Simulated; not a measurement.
# Sn2Al, HSE06: a self-consistent calculation at fixed positions

Program: an electronic-structure code (development build), plane waves with its own PAW datasets. The cell is a known structure type with other elements put in, then strained and with its atoms displaced. It was generated, and needn't be a real material.

## Input

Lengths are in Å, energies in eV and positions fractional. Keys for the starting density, mixing and convergence are left out.

```yaml
crystal:
  lattice:
    - [4.560951, 0.019031, 0.042981]
    - [-2.263994, 3.982042, 0.104339]
    - [0.035536, 0.120127, 3.769703]
  atoms:
    - { symbol: Sn, position: [0.332318, 0.664165, 0.510193] }
    - { symbol: Sn, position: [0.667139, 0.33406, 0.485109] }
    - { symbol: Al, position: [0.002794, 0.001455, 0.006068] }
kpoints:
  mp_grid: { grid: [3, 3, 3], shift: [0, 0, 0] }
magnetization:
  spin_polarized: false
scf:
  occupations: { method: fermi_dirac }
hamiltonian:
  pseudopotentials: { kind: paw }
  xc: hse06
basis:
  ecutwfc: 420
```

## Result

The hybrid ran on the mesh above. Its free energy and density were then corrected to a 5×5×5 mesh, by adding the change that a PBE run showed between the two meshes.

- Free energy: -12592.6734 eV per cell, -4197.5578 eV per atom (its zero depends on the PAW datasets)
- Valence electrons: 31
- k-points at the start of the run: 14
- Spin: not polarised

Electrons near each atom are the smooth valence density's integral over a sphere (radii in Å: Sn 1.40, Al 1.40). The spheres may overlap, only waves up to 11 Å⁻¹ are summed, and the values aren't ionic charges.

| Atom | Electrons |
|---|---|
| Sn 1 | 12.44 |
| Sn 2 | 12.44 |
| Al 3 | 1.77 |

Long-wave Fourier components of the smooth valence density, as its integral over the cell times exp(-iG·r), in electrons:

| h k l | d, Å | Re | Im |
|---|---|---|---|
| 0 1 0 | 3.985 | -9.06 | -0.07 |
| 1 0 0 | 3.971 | -8.79 | -0.04 |
| 1 -1 0 | 3.946 | -8.77 | 0.03 |
| 0 0 1 | 3.764 | -18.2 | -0.32 |
| 0 1 1 | 2.827 | 7.10 | 0.12 |
| 1 0 1 | 2.799 | 8.90 | 0.12 |
| 1 -1 -1 | 2.744 | 8.68 | -0.15 |
| 1 -1 1 | 2.703 | 6.50 | 0.06 |
| 1 0 -1 | 2.669 | 6.39 | -0.08 |
| 0 1 -1 | 2.654 | 8.52 | -0.07 |
| 1 1 0 | 2.303 | 12.4 | 0.09 |
| 1 -2 0 | 2.288 | 12.3 | -0.12 |
| 2 -1 0 | 2.280 | 12.2 | -0.03 |
| 1 1 1 | 2.023 | -10.7 | -0.23 |

This state isn't known to be the ground state.
